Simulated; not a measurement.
# HoBi, r2SCAN: a self-consistent calculation at fixed positions

Program: an electronic-structure code (development build), plane waves with its own PAW datasets. The cell matches entry 9008643 of the Crystallography Open Database, at 1.003 times its volume per atom.

## Input

Lengths are in Å, energies in eV and positions fractional. Keys for the starting density, mixing and convergence are left out.

```yaml
crystal:
  lattice:
    - [0.0, 3.117387, 3.117387]
    - [3.117387, 0.0, 3.117387]
    - [3.117387, 3.117387, 0.0]
  atoms:
    - { symbol: Ho, position: [0.0, 0.0, 0.0] }
    - { symbol: Bi, position: [0.5, 0.5, 0.5] }
kpoints:
  mp_grid: { grid: [5, 5, 5], shift: [0.0, 0.0, 0.0] }
magnetization:
  spin_polarized: false
scf:
  occupations: { method: fermi_dirac }
  lower_state_search: standard
hamiltonian:
  pseudopotentials: { kind: paw }
  xc: r2scan
basis:
  ecutwfc: 500
```

## Result

- Free energy: -23740.9470 eV per cell, -11870.4735 eV per atom (its zero depends on the PAW datasets)
- Energy extrapolated to zero smearing: -23740.7604 eV per cell
- Valence electrons: 36
- k-points at the start of the run: 63 (the crystal's symmetry wasn't imposed)
- Spin: not polarised

Electrons near each atom are the smooth valence density's integral over a sphere (radii in Å: Ho 1.40, Bi 1.40). The spheres may overlap, only waves up to 11 Å⁻¹ are summed, and the values aren't ionic charges.

| Atom | Electrons |
|---|---|
| Ho 1 | 18.87 |
| Bi 2 | 13.13 |

Long-wave Fourier components of the smooth valence density, as its integral over the cell times exp(-iG·r), in electrons:

| h k l | d, Å | Re | Im |
|---|---|---|---|
| 1 1 1 | 3.600 | 5.58 | 0.00 |
| 0 0 1 | 3.600 | 5.58 | 0.00 |
| 0 1 0 | 3.600 | 5.58 | 0.00 |
| 1 0 0 | 3.600 | 5.58 | 0.00 |
| 0 1 1 | 3.117 | 22.1 | 0.00 |
| 1 0 1 | 3.117 | 22.1 | 0.00 |
| 1 1 0 | 3.117 | 22.1 | 0.00 |
| 0 1 -1 | 2.204 | 15.6 | 0.00 |
| 1 0 -1 | 2.204 | 15.6 | 0.00 |
| 1 1 2 | 2.204 | 15.6 | 0.00 |
| 1 2 1 | 2.204 | 15.6 | 0.00 |
| 1 -1 0 | 2.204 | 15.6 | 0.00 |
| 2 1 1 | 2.204 | 15.6 | 0.00 |
| 0 1 2 | 1.880 | 4.95 | 0.00 |

This state isn't known to be the ground state.
